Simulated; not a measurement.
# Fe2Y4S8, PBE: a self-consistent calculation at fixed positions

Program: an electronic-structure code (development build), plane waves with its own PAW datasets. The cell is a known structure type with other elements put in, then strained and with its atoms displaced. It was generated, and needn't be a real material.

## Input

Lengths are in Å, energies in eV and positions fractional. Keys for the starting density, mixing and convergence are left out.

```yaml
crystal:
  lattice:
    - [-0.058475, 5.262165, 5.355114]
    - [5.23751, -0.150678, 5.447317]
    - [5.243215, 5.360072, -0.156382]
  atoms:
    - { symbol: Fe, position: [0.961764, 0.006072, 0.016001] }
    - { symbol: Fe, position: [0.188009, 0.253722, 0.285658] }
    - { symbol: "Y", position: [0.641966, 0.6036, 0.604974] }
    - { symbol: "Y", position: [0.133832, 0.611243, 0.637075] }
    - { symbol: "Y", position: [0.617722, 0.652728, 0.142446] }
    - { symbol: "Y", position: [0.619236, 0.101408, 0.630285] }
    - { symbol: S, position: [0.366569, 0.370252, 0.379914] }
    - { symbol: S, position: [0.362885, 0.880601, 0.856099] }
    - { symbol: S, position: [0.38034, 0.370555, 0.87076] }
    - { symbol: S, position: [0.849987, 0.426092, 0.876494] }
    - { symbol: S, position: [0.886866, 0.391142, 0.398565] }
    - { symbol: S, position: [0.882793, 0.869785, 0.850382] }
    - { symbol: S, position: [0.377686, 0.884935, 0.375789] }
    - { symbol: S, position: [0.869271, 0.89542, 0.384107] }
kpoints:
  mp_grid: { grid: [3, 3, 3], shift: [0.5, 0.5, 0.0] }
magnetization:
  spin_polarized: false
scf:
  occupations: { method: fermi_dirac }
  lower_state_search: "off"
hamiltonian:
  pseudopotentials: { kind: paw }
  xc: pbe
basis:
  ecutwfc: 420
```

## Result

- Free energy: -31586.0283 eV per cell, -2256.1449 eV per atom (its zero depends on the PAW datasets)
- Energy extrapolated to zero smearing: -31585.6881 eV per cell
- Valence electrons: 124
- k-points at the start of the run: 14
- Spin: not polarised

Electrons near each atom are the smooth valence density's integral over a sphere (radii in Å: Fe 1.40, Y 1.40, S 1.32). The spheres may overlap, only waves up to 11 Å⁻¹ are summed, and the values aren't ionic charges.

| Atom | Electrons |
|---|---|
| Fe 1 | 15.26 |
| Fe 2 | 15.94 |
| Y 3 | 9.23 |
| Y 4 | 9.05 |
| Y 5 | 8.97 |
| Y 6 | 9.08 |
| S 7 | 5.38 |
| S 8 | 5.33 |
| S 9 | 5.39 |
| S 10 | 5.45 |
| S 11 | 6.04 |
| S 12 | 5.54 |
| S 13 | 5.49 |
| S 14 | 5.50 |

Long-wave Fourier components of the smooth valence density, as its integral over the cell times exp(-iG·r), in electrons:

| h k l | d, Å | Re | Im |
|---|---|---|---|
| 0 0 1 | 6.303 | -3.97 | -1.94 |
| 0 1 0 | 6.296 | 1.93 | -1.27 |
| 1 0 0 | 6.159 | 6.92 | 2.08 |
| 1 1 1 | 6.069 | -0.96 | 5.70 |
| 1 1 0 | 5.475 | -3.67 | -2.17 |
| 1 0 1 | 5.382 | 0.38 | -0.39 |
| 0 1 1 | 5.269 | 1.30 | 1.42 |
| 0 1 -1 | 3.929 | 25.5 | 4.81 |
| 1 0 -1 | 3.820 | 22.2 | 9.25 |
| 1 -1 0 | 3.785 | 23.9 | 7.93 |
| 1 2 1 | 3.773 | 25.1 | -4.50 |
| 2 1 1 | 3.753 | 22.9 | 9.96 |
| 1 1 2 | 3.746 | 25.4 | -2.89 |
| 1 1 -1 | 3.335 | 28.4 | -13.1 |

This state isn't known to be the ground state.
